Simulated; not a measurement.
# K4Sc4S8, PBE: a self-consistent calculation at fixed positions

Program: an electronic-structure code (development build), plane waves with its own PAW datasets. The cell is disordered. It was generated, and needn't be a real material.

## Input

Lengths are in Å, energies in eV and positions fractional. Keys for the starting density, mixing and convergence are left out.

```yaml
crystal:
  lattice:
    - [7.390439, -1.900359, 0.296773]
    - [-1.023191, 7.635216, 1.202751]
    - [0.714327, 0.580303, 7.357852]
  atoms:
    - { symbol: K, position: [0.77565, 0.648366, 0.945743] }
    - { symbol: K, position: [0.407537, 0.82673, 0.959498] }
    - { symbol: K, position: [0.125757, 0.466298, 0.384872] }
    - { symbol: K, position: [0.671776, 0.499289, 0.467373] }
    - { symbol: Sc, position: [0.047996, 0.119988, 0.780832] }
    - { symbol: Sc, position: [0.052349, 0.8993, 0.198905] }
    - { symbol: Sc, position: [0.326086, 0.087649, 0.454396] }
    - { symbol: Sc, position: [0.676964, 0.180971, 0.127698] }
    - { symbol: S, position: [0.063595, 0.264644, 0.087874] }
    - { symbol: S, position: [0.381913, 0.36591, 0.127744] }
    - { symbol: S, position: [0.024698, 0.733037, 0.574673] }
    - { symbol: S, position: [0.725999, 0.19432, 0.742147] }
    - { symbol: S, position: [0.790163, 0.883494, 0.55925] }
    - { symbol: S, position: [0.359936, 0.492087, 0.74765] }
    - { symbol: S, position: [0.39573, 0.210081, 0.891236] }
    - { symbol: S, position: [0.053715, 0.491957, 0.826936] }
kpoints:
  mp_grid: { grid: [3, 3, 3], shift: [0.0, 0.0, 0.0] }
magnetization:
  spin_polarized: false
scf:
  occupations: { method: fermi_dirac }
  lower_state_search: "off"
hamiltonian:
  pseudopotentials: { kind: paw }
  xc: pbe
basis:
  ecutwfc: 420
```

## Result

- Free energy: -21913.1499 eV per cell, -1369.5719 eV per atom (its zero depends on the PAW datasets)
- Energy extrapolated to zero smearing: -21912.9221 eV per cell
- Valence electrons: 128
- k-points at the start of the run: 14
- Spin: not polarised

Electrons near each atom are the smooth valence density's integral over a sphere (radii in Å: K 1.40, Sc 1.40, S 1.32). The spheres may overlap, only waves up to 11 Å⁻¹ are summed, and the values aren't ionic charges.

| Atom | Electrons |
|---|---|
| K 1 | 7.96 |
| K 2 | 7.90 |
| K 3 | 7.90 |
| K 4 | 7.93 |
| Sc 5 | 9.43 |
| Sc 6 | 9.42 |
| Sc 7 | 9.40 |
| Sc 8 | 9.33 |
| S 9 | 5.44 |
| S 10 | 5.38 |
| S 11 | 5.32 |
| S 12 | 5.25 |
| S 13 | 5.13 |
| S 14 | 5.29 |
| S 15 | 5.32 |
| S 16 | 5.29 |

Long-wave Fourier components of the smooth valence density, as its integral over the cell times exp(-iG·r), in electrons:

| h k l | d, Å | Re | Im |
|---|---|---|---|
| 0 0 1 | 7.076 | 8.32 | 4.65 |
| 0 1 0 | 6.972 | 2.78 | -14.0 |
| 1 0 0 | 6.951 | 10.2 | -6.03 |
| 1 -1 0 | 6.361 | 8.47 | -11.0 |
| 0 1 1 | 5.848 | 2.54 | -7.90 |
| 1 0 1 | 5.581 | -7.23 | 2.89 |
| 1 -1 -1 | 4.883 | 5.82 | 5.15 |
| 1 -1 1 | 4.592 | -13.1 | 12.3 |
| 1 0 -1 | 4.507 | -1.31 | 0.79 |
| 0 1 -1 | 4.391 | 4.83 | -1.42 |
| 1 1 0 | 4.159 | -2.12 | 2.62 |
| 1 1 1 | 4.155 | 11.3 | -5.93 |
| 1 -2 0 | 3.783 | -5.77 | -10.7 |
| 2 -1 0 | 3.773 | 12.8 | 2.70 |

This state isn't known to be the ground state.
